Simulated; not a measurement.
# Ti2Cl6Cr, a composed functional: a self-consistent calculation at fixed positions

Program: an electronic-structure code (development build), plane waves with its own PAW datasets. The cell is a known structure type with other elements put in, at an estimated volume. It was generated, and needn't be a real material.

## Input

Lengths are in Å, energies in eV and positions fractional. Keys for the starting density, mixing and convergence are left out.

```yaml
crystal:
  lattice:
    - [0.0, 4.50368073, 4.50368073]
    - [4.50368073, 0.0, 4.50368073]
    - [4.50368073, 4.50368073, 0.0]
  atoms:
    - { symbol: Ti, position: [0.25, 0.25, 0.25] }
    - { symbol: Ti, position: [0.75, 0.75, 0.75] }
    - { symbol: Cl, position: [0.768, 0.232, 0.232] }
    - { symbol: Cl, position: [0.232, 0.768, 0.232] }
    - { symbol: Cl, position: [0.232, 0.768, 0.768] }
    - { symbol: Cl, position: [0.768, 0.232, 0.768] }
    - { symbol: Cl, position: [0.232, 0.232, 0.768] }
    - { symbol: Cl, position: [0.768, 0.768, 0.232] }
    - { symbol: Cr, position: [0.0, 0.0, 0.0] }
kpoints:
  mp_grid: { grid: [4, 4, 4], shift: [0.0, 0.0, 0.0] }
magnetization:
  spin_polarized: false
scf:
  occupations: { method: tetrahedron }
  lower_state_search: "off"
hamiltonian:
  pseudopotentials: { kind: paw }
  xc: { exchange: slater, correlation: vwn5 }
basis:
  ecutwfc: 420
```

## Result

- Free energy: -14490.9481 eV per cell, -1610.1053 eV per atom (its zero depends on the PAW datasets)
- Valence electrons: 80
- k-points at the start of the run: 8
- Spin: not polarised

Electrons near each atom are the smooth valence density's integral over a sphere (radii in Å: Ti 1.40, Cl 1.28, Cr 1.40). The spheres may overlap, only waves up to 11 Å⁻¹ are summed, and the values aren't ionic charges.

| Atom | Electrons |
|---|---|
| Ti 1 | 10.27 |
| Ti 2 | 10.27 |
| Cl 3 | 6.33 |
| Cl 4 | 6.33 |
| Cl 5 | 6.33 |
| Cl 6 | 6.33 |
| Cl 7 | 6.33 |
| Cl 8 | 6.33 |
| Cr 9 | 15.29 |

Long-wave Fourier components of the smooth valence density, as its integral over the cell times exp(-iG·r), in electrons:

| h k l | d, Å | Re | Im |
|---|---|---|---|
| 0 0 1 | 5.200 | 15.8 | 0.00 |
| 0 1 0 | 5.200 | 15.8 | 0.00 |
| 1 0 0 | 5.200 | 15.8 | 0.00 |
| 1 1 1 | 5.200 | 15.8 | 0.00 |
| 0 1 1 | 4.504 | 3.82 | 0.00 |
| 1 0 1 | 4.504 | 3.82 | 0.00 |
| 1 1 0 | 4.504 | 3.82 | 0.00 |
| 0 1 -1 | 3.185 | 17.7 | 0.00 |
| 1 0 -1 | 3.185 | 17.7 | 0.00 |
| 1 1 2 | 3.185 | 17.7 | 0.00 |
| 1 -1 0 | 3.185 | 17.7 | 0.00 |
| 1 2 1 | 3.185 | 17.7 | 0.00 |
| 2 1 1 | 3.185 | 17.7 | 0.00 |
| 0 1 2 | 2.716 | 8.21 | 0.00 |

This state isn't known to be the ground state.
